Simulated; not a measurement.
# Te8Os4, a composed functional: a self-consistent calculation at fixed positions

Program: an electronic-structure code (development build), plane waves with its own PAW datasets. The cell matches entry 8104490 of the Crystallography Open Database, at 0.998 times its volume per atom.

## Input

Lengths are in Å, energies in eV and positions fractional. Keys for the starting density, mixing and convergence are left out.

```yaml
crystal:
  lattice:
    - [6.39306097, 0.0, 0.0]
    - [0.0, 6.39306097, 0.0]
    - [0.0, 0.0, 6.39306097]
  atoms:
    - { symbol: Te, position: [0.3729, 0.3729, 0.3729] }
    - { symbol: Te, position: [0.1271, 0.6271, 0.8729] }
    - { symbol: Te, position: [0.8729, 0.1271, 0.6271] }
    - { symbol: Te, position: [0.6271, 0.8729, 0.1271] }
    - { symbol: Te, position: [0.6271, 0.6271, 0.6271] }
    - { symbol: Te, position: [0.8729, 0.3729, 0.1271] }
    - { symbol: Te, position: [0.1271, 0.8729, 0.3729] }
    - { symbol: Te, position: [0.3729, 0.1271, 0.8729] }
    - { symbol: Os, position: [0.0, 0.0, 0.0] }
    - { symbol: Os, position: [0.5, 0.0, 0.5] }
    - { symbol: Os, position: [0.5, 0.5, 0.0] }
    - { symbol: Os, position: [0.0, 0.5, 0.5] }
kpoints:
  mp_grid: { grid: [3, 3, 3], shift: [0.5, 0.5, 0.5] }
magnetization:
  spin_polarized: false
scf:
  occupations: { method: fermi_dirac, width: 0.0153 }
  lower_state_search: "off"
hamiltonian:
  pseudopotentials: { kind: paw }
  xc: { exchange: pbe, correlation: pbe }
basis:
  ecutwfc: 420
```

## Result

- Free energy: -101378.3010 eV per cell, -8448.1917 eV per atom (its zero depends on the PAW datasets)
- Energy extrapolated to zero smearing: -101378.3010 eV per cell
- Valence electrons: 192
- k-points at the start of the run: 4
- Spin: not polarised

Electrons near each atom are the smooth valence density's integral over a sphere (radii in Å: Te 1.40, Os 1.40). The spheres may overlap, only waves up to 11 Å⁻¹ are summed, and the values aren't ionic charges.

| Atom | Electrons |
|---|---|
| Te 1 | 14.26 |
| Te 2 | 14.26 |
| Te 3 | 14.26 |
| Te 4 | 14.26 |
| Te 5 | 14.26 |
| Te 6 | 14.26 |
| Te 7 | 14.26 |
| Te 8 | 14.26 |
| Os 9 | 15.04 |
| Os 10 | 15.04 |
| Os 11 | 15.04 |
| Os 12 | 15.04 |

Long-wave Fourier components of the smooth valence density, as its integral over the cell times exp(-iG·r), in electrons:

| h k l | d, Å | Re | Im |
|---|---|---|---|
| 1 1 1 | 3.691 | 14.1 | 0.00 |
| 1 1 -1 | 3.691 | 14.1 | 0.00 |
| 1 -1 1 | 3.691 | 14.1 | 0.00 |
| 1 -1 -1 | 3.691 | 14.1 | 0.00 |
| 0 0 2 | 3.196 | 36.9 | 0.00 |
| 0 2 0 | 3.196 | 36.9 | 0.00 |
| 2 0 0 | 3.196 | 36.9 | 0.00 |
| 0 2 1 | 2.859 | 51.2 | 0.00 |
| 0 2 -1 | 2.859 | -51.2 | 0.00 |
| 1 0 2 | 2.859 | 51.2 | 0.00 |
| 1 0 -2 | 2.859 | -51.2 | 0.00 |
| 2 1 0 | 2.859 | 51.2 | 0.00 |
| 2 -1 0 | 2.859 | -51.2 | 0.00 |
| 1 1 2 | 2.610 | -32.8 | 0.00 |

This state isn't known to be the ground state.
